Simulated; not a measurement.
# Sn2Se8Cu4Ba2, r2SCAN: a self-consistent calculation at fixed positions

Program: an electronic-structure code (development build), plane waves with its own PAW datasets. The cell is a slab in vacuum. It was generated, and needn't be a real material.

## Input

Lengths are in Å, energies in eV and positions fractional. Keys for the starting density, mixing and convergence are left out.

```yaml
crystal:
  lattice:
    - [10.890495, 0.0, 0.0]
    - [-0.308893, 6.29801, 0.0]
    - [0.0, 0.0, 21.50628508]
  atoms:
    - { symbol: Sn, position: [0.744443, 0.236733, 0.50305218] }
    - { symbol: Sn, position: [0.250267, 0.678321, 0.4194435] }
    - { symbol: Se, position: [0.74399, 0.07958, 0.3952333] }
    - { symbol: Se, position: [0.256754, 0.923049, 0.6047667] }
    - { symbol: Se, position: [0.743166, 0.600592, 0.48560063] }
    - { symbol: Se, position: [0.265015, 0.466884, 0.52705685] }
    - { symbol: Se, position: [0.94373, 0.192791, 0.57559714] }
    - { symbol: Se, position: [0.070667, 0.875721, 0.43313292] }
    - { symbol: Se, position: [0.568046, 0.164983, 0.5721887] }
    - { symbol: Se, position: [0.429986, 0.881691, 0.43393793] }
    - { symbol: Cu, position: [0.886248, 0.759165, 0.40832668] }
    - { symbol: Cu, position: [0.130601, 0.102823, 0.51516156] }
    - { symbol: Cu, position: [0.637304, 0.774657, 0.40494136] }
    - { symbol: Cu, position: [0.3675, 0.118863, 0.52550678] }
    - { symbol: Ba, position: [0.003352, 0.692796, 0.56718223] }
    - { symbol: Ba, position: [0.500423, 0.674563, 0.5863971] }
kpoints:
  mp_grid: { grid: [2, 3, 1], shift: [0.0, 0.5, 0.0] }
magnetization:
  spin_polarized: false
scf:
  occupations: { method: fermi_dirac }
  lower_state_search: "off"
hamiltonian:
  pseudopotentials: { kind: paw }
  xc: r2scan
efield:
  axis: 3
  dipole_correction: true
  amplitude: 0.128
basis:
  ecutwfc: 500
```

## Result

- Free energy: -94363.8828 eV per cell, -5897.7427 eV per atom (its zero depends on the PAW datasets)
- Energy extrapolated to zero smearing: -94363.7830 eV per cell
- Valence electrons: 252
- k-points at the start of the run: 4
- Spin: not polarised

Electrons near each atom are the smooth valence density's integral over a sphere (radii in Å: Sn 1.40, Se 1.40, Cu 1.40, Ba 1.40). The spheres may overlap, only waves up to 11 Å⁻¹ are summed, and the values aren't ionic charges.

| Atom | Electrons |
|---|---|
| Sn 1 | 12.42 |
| Sn 2 | 12.42 |
| Se 3 | 15.16 |
| Se 4 | 15.04 |
| Se 5 | 15.32 |
| Se 6 | 15.07 |
| Se 7 | 15.03 |
| Se 8 | 15.37 |
| Se 9 | 15.18 |
| Se 10 | 15.22 |
| Cu 11 | 18.56 |
| Cu 12 | 18.50 |
| Cu 13 | 18.61 |
| Cu 14 | 18.56 |
| Ba 15 | 7.39 |
| Ba 16 | 7.35 |

Long-wave Fourier components of the smooth valence density, as its integral over the cell times exp(-iG·r), in electrons:

| h k l | d, Å | Re | Im |
|---|---|---|---|
| 0 0 1 | 21.506 | -226 | -11.1 |
| 1 0 0 | 10.877 | -1.27 | -2.86 |
| 0 0 2 | 10.753 | 158 | 16.7 |
| 1 0 1 | 9.707 | 24.5 | 2.90 |
| 1 0 -1 | 9.707 | -22.9 | 7.48 |
| 1 0 2 | 7.647 | -37.2 | -7.26 |
| 1 0 -2 | 7.647 | 37.7 | -15.0 |
| 0 0 3 | 7.169 | -71.6 | -13.7 |
| 0 1 0 | 6.298 | 54.3 | 23.7 |
| 0 1 1 | 6.044 | -11.9 | -19.1 |
| 0 1 -1 | 6.044 | -80.5 | -13.3 |
| 1 0 3 | 5.986 | 35.3 | 13.5 |
| 1 0 -3 | 5.986 | -37.8 | 22.3 |
| 1 -1 0 | 5.570 | -2.40 | -15.0 |

This state isn't known to be the ground state.
